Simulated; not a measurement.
# K2Co2S4, r2SCAN: a self-consistent calculation at fixed positions

Program: an electronic-structure code (development build), plane waves with its own PAW datasets. The cell is a known structure type with other elements put in, at an estimated volume. It was generated, and needn't be a real material.

## Input

Lengths are in Å, energies in eV and positions fractional. Keys for the starting density, mixing and convergence are left out.

```yaml
crystal:
  lattice:
    - [4.63431452, 0.0, 0.0]
    - [0.0, 9.06277165, 0.0]
    - [0.03512757, 0.0, 4.63787347]
  atoms:
    - { symbol: K, position: [0.75, 0.1976, 0.25] }
    - { symbol: K, position: [0.25, 0.8024, 0.75] }
    - { symbol: Co, position: [0.75, 0.5938, 0.25], spin: 3.0 }
    - { symbol: Co, position: [0.25, 0.4062, 0.75], spin: 3.0 }
    - { symbol: S, position: [0.75, 0.849, 0.25] }
    - { symbol: S, position: [0.25, 0.151, 0.75] }
    - { symbol: S, position: [0.25, 0.5, 0.25] }
    - { symbol: S, position: [0.75, 0.5, 0.75] }
kpoints:
  mp_grid: { grid: [4, 2, 4], shift: [0.0, 0.5, 0.0] }
magnetization:
  spin_polarized: true
scf:
  occupations: { method: fermi_dirac }
hamiltonian:
  pseudopotentials: { kind: paw }
  xc: r2scan
basis:
  ecutwfc: 500
```

## Result

- Free energy: -16976.3818 eV per cell, -2122.0477 eV per atom (its zero depends on the PAW datasets)
- Energy extrapolated to zero smearing: -16976.3133 eV per cell
- Valence electrons: 76
- k-points at the start of the run: 10
- Spin: collinear
- Total spin moment of the cell: about 6.9 μB

Electrons near each atom are the smooth valence density's integral over a sphere (radii in Å: K 1.40, Co 1.39, S 1.32). The spheres may overlap, only waves up to 11 Å⁻¹ are summed, and the values aren't ionic charges. The spin moments are the program's own, from other spheres that don't overlap.

| Atom | Electrons | Spin moment, μB |
|---|---|---|
| K 1 | 7.82 | 0.01 |
| K 2 | 7.82 | 0.01 |
| Co 3 | 16.26 | 2.42 |
| Co 4 | 16.26 | 2.42 |
| S 5 | 5.19 | 0.44 |
| S 6 | 5.19 | 0.44 |
| S 7 | 5.35 | 0.14 |
| S 8 | 5.35 | 0.14 |

Long-wave Fourier components of the smooth valence density, as its integral over the cell times exp(-iG·r), in electrons:

| h k l | d, Å | Re | Im |
|---|---|---|---|
| 0 1 0 | 9.063 | -26.2 | 0.00 |
| 0 2 0 | 4.531 | 6.12 | 0.00 |
| 0 1 1 | 4.129 | 10.3 | 0.00 |
| 0 1 -1 | 4.129 | -10.3 | 0.00 |
| 1 1 0 | 4.126 | -10.3 | 0.00 |
| 1 -1 0 | 4.126 | 10.3 | 0.00 |
| 1 0 1 | 3.291 | 36.8 | 0.00 |
| 1 0 -1 | 3.266 | -36.6 | 0.00 |
| 0 2 1 | 3.241 | -24.9 | 0.00 |
| 0 2 -1 | 3.241 | 24.9 | 0.00 |
| 1 2 0 | 3.240 | 24.9 | 0.00 |
| 1 -2 0 | 3.240 | -24.9 | 0.00 |
| 1 1 1 | 3.093 | -8.85 | 0.00 |
| 1 -1 1 | 3.093 | -8.85 | 0.00 |

This state isn't known to be the ground state.
